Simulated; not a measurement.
# Ba2O6NH3, PBE: a self-consistent calculation at fixed positions

Program: an electronic-structure code (development build), plane waves with its own PAW datasets. The cell is disordered. It was generated, and needn't be a real material.

## Input

Lengths are in Å, energies in eV and positions fractional. Keys for the starting density, mixing and convergence are left out.

```yaml
crystal:
  lattice:
    - [5.596832, 0.392318, 0.30654]
    - [1.141753, 5.797783, 0.352774]
    - [-0.37632, 1.339005, 5.353652]
  atoms:
    - { symbol: Ba, position: [0.047845, 0.60236, 0.457575] }
    - { symbol: Ba, position: [0.616551, 0.227453, 0.051319] }
    - { symbol: O, position: [0.543736, 0.616782, 0.585232] }
    - { symbol: O, position: [0.674931, 0.776083, 0.914087] }
    - { symbol: O, position: [0.08643, 0.452404, 0.00254] }
    - { symbol: "N", position: [0.558799, 0.65045, 0.235839] }
    - { symbol: O, position: [0.284276, 0.925401, 0.130132] }
    - { symbol: O, position: [0.070469, 0.019373, 0.626887] }
    - { symbol: O, position: [0.103725, 0.175605, 0.871346] }
    - { symbol: H, position: [0.129942, 0.056006, 0.330001] }
    - { symbol: H, position: [0.442315, 0.220774, 0.502269] }
    - { symbol: H, position: [0.450765, 0.853374, 0.691692] }
kpoints:
  mp_grid: { grid: [4, 4, 4], shift: [0.5, 0.0, 0.0] }
magnetization:
  spin_polarized: false
scf:
  occupations: { method: fermi_dirac }
  lower_state_search: "off"
hamiltonian:
  pseudopotentials: { kind: paw }
  xc: pbe
basis:
  ecutwfc: 420
```

## Result

- Free energy: -15719.1697 eV per cell, -1309.9308 eV per atom (its zero depends on the PAW datasets)
- Energy extrapolated to zero smearing: -15719.0171 eV per cell
- Valence electrons: 64
- k-points at the start of the run: 32
- Spin: not polarised

Electrons near each atom are the smooth valence density's integral over a sphere (radii in Å: Ba 1.40, O 0.95, N 1.02, H 0.66). The spheres may overlap, only waves up to 11 Å⁻¹ are summed, and the values aren't ionic charges.

| Atom | Electrons |
|---|---|
| Ba 1 | 7.33 |
| Ba 2 | 7.31 |
| O 3 | 5.38 |
| O 4 | 5.31 |
| O 5 | 5.34 |
| N 6 | 4.28 |
| O 7 | 5.36 |
| O 8 | 5.33 |
| O 9 | 5.27 |
| H 10 | 0.45 |
| H 11 | 0.53 |
| H 12 | 0.40 |

Long-wave Fourier components of the smooth valence density, as its integral over the cell times exp(-iG·r), in electrons:

| h k l | d, Å | Re | Im |
|---|---|---|---|
| 0 1 0 | 5.462 | -1.43 | 4.77 |
| 1 0 0 | 5.403 | 1.43 | -4.57 |
| 0 0 1 | 5.291 | 7.79 | 1.40 |
| 0 1 1 | 4.514 | 7.18 | -5.27 |
| 1 1 0 | 4.509 | -2.08 | -12.6 |
| 1 0 -1 | 3.938 | -1.27 | -4.08 |
| 1 1 1 | 3.774 | -4.68 | -2.57 |
| 1 0 1 | 3.641 | -3.09 | 6.77 |
| 1 -1 0 | 3.403 | 6.40 | 2.31 |
| 0 1 -1 | 3.344 | 0.77 | -9.50 |
| 1 -1 -1 | 3.220 | 0.22 | -6.58 |
| 1 1 -1 | 3.169 | -11.1 | -0.57 |
| 0 2 1 | 2.779 | -3.68 | 8.31 |
| 1 2 0 | 2.761 | 12.5 | -8.77 |

This state isn't known to be the ground state.
